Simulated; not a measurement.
# Ca2N4, a composed functional: a self-consistent calculation at fixed positions

Program: an electronic-structure code (development build), plane waves with its own PAW datasets. The cell is a known structure type with other elements put in, at an estimated volume. It was generated, and needn't be a real material.

## Input

Lengths are in Å, energies in eV and positions fractional. Keys for the starting density, mixing and convergence are left out.

```yaml
crystal:
  lattice:
    - [0.0, 3.675154, 3.675154]
    - [3.675154, 0.0, 3.675154]
    - [3.675154, 3.675154, 0.0]
  atoms:
    - { symbol: Ca, position: [0.125, 0.125, 0.125] }
    - { symbol: Ca, position: [0.875, 0.875, 0.875] }
    - { symbol: "N", position: [0.5, 0.5, 0.5] }
    - { symbol: "N", position: [0.0, 0.5, 0.5] }
    - { symbol: "N", position: [0.5, 0.5, 0.0] }
    - { symbol: "N", position: [0.5, 0.0, 0.5] }
kpoints:
  mp_grid: { grid: [4, 4, 4], shift: [0.0, 0.0, 0.0] }
magnetization:
  spin_polarized: false
scf:
  occupations: { method: cold, width: 0.0962 }
  lower_state_search: "off"
hamiltonian:
  pseudopotentials: { kind: paw }
  xc: { exchange: { rpbe: 0.72, b88: 0.28 }, correlation: lda }
basis:
  ecutwfc: 420
```

## Result

- Free energy: -5242.8886 eV per cell, -873.8148 eV per atom (its zero depends on the PAW datasets)
- Energy extrapolated to zero smearing: -5242.8806 eV per cell
- Valence electrons: 40
- k-points at the start of the run: 8
- Spin: not polarised

Electrons near each atom are the smooth valence density's integral over a sphere (radii in Å: Ca 1.40, N 1.02). The spheres may overlap, only waves up to 11 Å⁻¹ are summed, and the values aren't ionic charges.

| Atom | Electrons |
|---|---|
| Ca 1 | 8.31 |
| Ca 2 | 8.31 |
| N 3 | 4.27 |
| N 4 | 4.27 |
| N 5 | 4.27 |
| N 6 | 4.27 |

Long-wave Fourier components of the smooth valence density, as the integral over the cell of the density times exp(-iG·r), in electrons:

| h k l | d, Å | Re | Im |
|---|---|---|---|
| 0 0 1 | 4.244 | 1.60 | 0.00 |
| 0 1 0 | 4.244 | 1.60 | 0.00 |
| 1 0 0 | 4.244 | 1.60 | 0.00 |
| 1 1 1 | 4.244 | -1.60 | 0.00 |
| 0 1 -1 | 2.599 | 9.63 | 0.00 |
| 1 0 -1 | 2.599 | 9.63 | 0.00 |
| 1 1 2 | 2.599 | -9.63 | 0.00 |
| 1 2 1 | 2.599 | -9.63 | 0.00 |
| 1 -1 0 | 2.599 | 9.63 | 0.00 |
| 2 1 1 | 2.599 | -9.63 | 0.00 |
| 0 1 2 | 2.216 | -10.7 | 0.00 |
| 0 2 1 | 2.216 | -10.7 | 0.00 |
| 1 0 2 | 2.216 | -10.7 | 0.00 |
| 1 1 -1 | 2.216 | 10.7 | 0.00 |

This state isn't known to be the ground state.
